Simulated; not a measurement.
# PtCoF6, PBE +U: a self-consistent calculation at fixed positions

Program: an electronic-structure code (development build), plane waves with its own PAW datasets. The cell is strained, with displaced atoms. It was generated, and needn't be a real material.

## Input

Lengths are in Å, energies in eV and positions fractional. Keys for the starting density, mixing and convergence are left out.

```yaml
crystal:
  lattice:
    - [4.82641, -0.010045, 0.039675]
    - [-2.421904, 4.114277, -0.073587]
    - [0.042327, -2.796641, 4.560424]
  atoms:
    - { symbol: Pt, position: [0.963419, 0.983983, 0.992443] }
    - { symbol: Co, position: [0.508352, 0.981444, 0.489245] }
    - { symbol: F, position: [0.216072, 0.842873, 0.758936] }
    - { symbol: F, position: [0.898696, 0.099517, 0.696425] }
    - { symbol: F, position: [0.689704, 0.560395, 0.787885] }
    - { symbol: F, position: [0.754615, 0.055921, 0.222859] }
    - { symbol: F, position: [0.11152, 0.881543, 0.200475] }
    - { symbol: F, position: [0.34651, 0.467927, 0.217845] }
kpoints:
  mp_grid: { grid: [5, 5, 4], shift: [0.5, 0.5, 0.0] }
magnetization:
  spin_polarized: true
scf:
  occupations: { method: fermi_dirac }
hamiltonian:
  pseudopotentials: { kind: paw }
  xc: pbe
  hubbard:
    projectors: all-electron-ortho-atomic
    sites: [{ species: Co, l: d, u: 3.96, j: 0.95 }]
basis:
  ecutwfc: 420
```

## Result

- Free energy: -22484.2219 eV per cell, -2810.5277 eV per atom (its zero depends on the PAW datasets)
- Energy extrapolated to zero smearing: -22484.2218 eV per cell
- Valence electrons: 77
- k-points at the start of the run: 51
- Spin: collinear
- Total spin moment of the cell: about 3.0 μB

Electrons near each atom are the smooth valence density's integral over a sphere (radii in Å: Pt 1.40, Co 1.39, F 0.96). The spheres may overlap, only waves up to 11 Å⁻¹ are summed, and the values aren't ionic charges. The spin moments are the program's own, from other spheres that don't overlap.

| Atom | Electrons | Spin moment, μB |
|---|---|---|
| Pt 1 | 21.21 | 0.03 |
| Co 2 | 16.86 | 2.48 |
| F 3 | 6.82 | 0.03 |
| F 4 | 6.78 | 0.04 |
| F 5 | 7.40 | 0.02 |
| F 6 | 7.19 | 0.03 |
| F 7 | 6.96 | 0.01 |
| F 8 | 6.90 | 0.05 |

Eigenvalues of the Hubbard occupation matrices (spin up; spin down):

- Co 2 3d: 0.99 0.99 1.00 1.00 1.00; 0.06 0.10 0.11 0.99 1.00

Long-wave Fourier components of the smooth valence density, as the integral over the cell of the density times exp(-iG·r), in electrons:

| h k l | d, Å | Re | Im |
|---|---|---|---|
| 0 0 1 | 4.523 | 3.47 | -0.30 |
| 1 0 0 | 3.973 | 4.07 | 4.06 |
| 0 1 -1 | 3.960 | 0.65 | 4.08 |
| 1 -1 0 | 3.955 | 4.15 | 5.01 |
| 1 -1 1 | 3.595 | 33.1 | -3.91 |
| 1 0 -1 | 3.541 | 29.1 | -3.25 |
| 0 1 0 | 3.475 | 31.4 | 7.07 |
| 0 1 -2 | 2.649 | 18.5 | 2.30 |
| 1 0 1 | 2.629 | 14.8 | 3.66 |
| 1 -1 -1 | 2.597 | 15.1 | -3.27 |
| 2 -1 0 | 2.413 | 8.70 | 1.81 |
| 1 -2 1 | 2.386 | 6.61 | -4.50 |
| 1 1 -1 | 2.378 | 4.79 | 1.90 |
| 1 -1 2 | 2.303 | -1.11 | 0.76 |

This state isn't known to be the ground state.
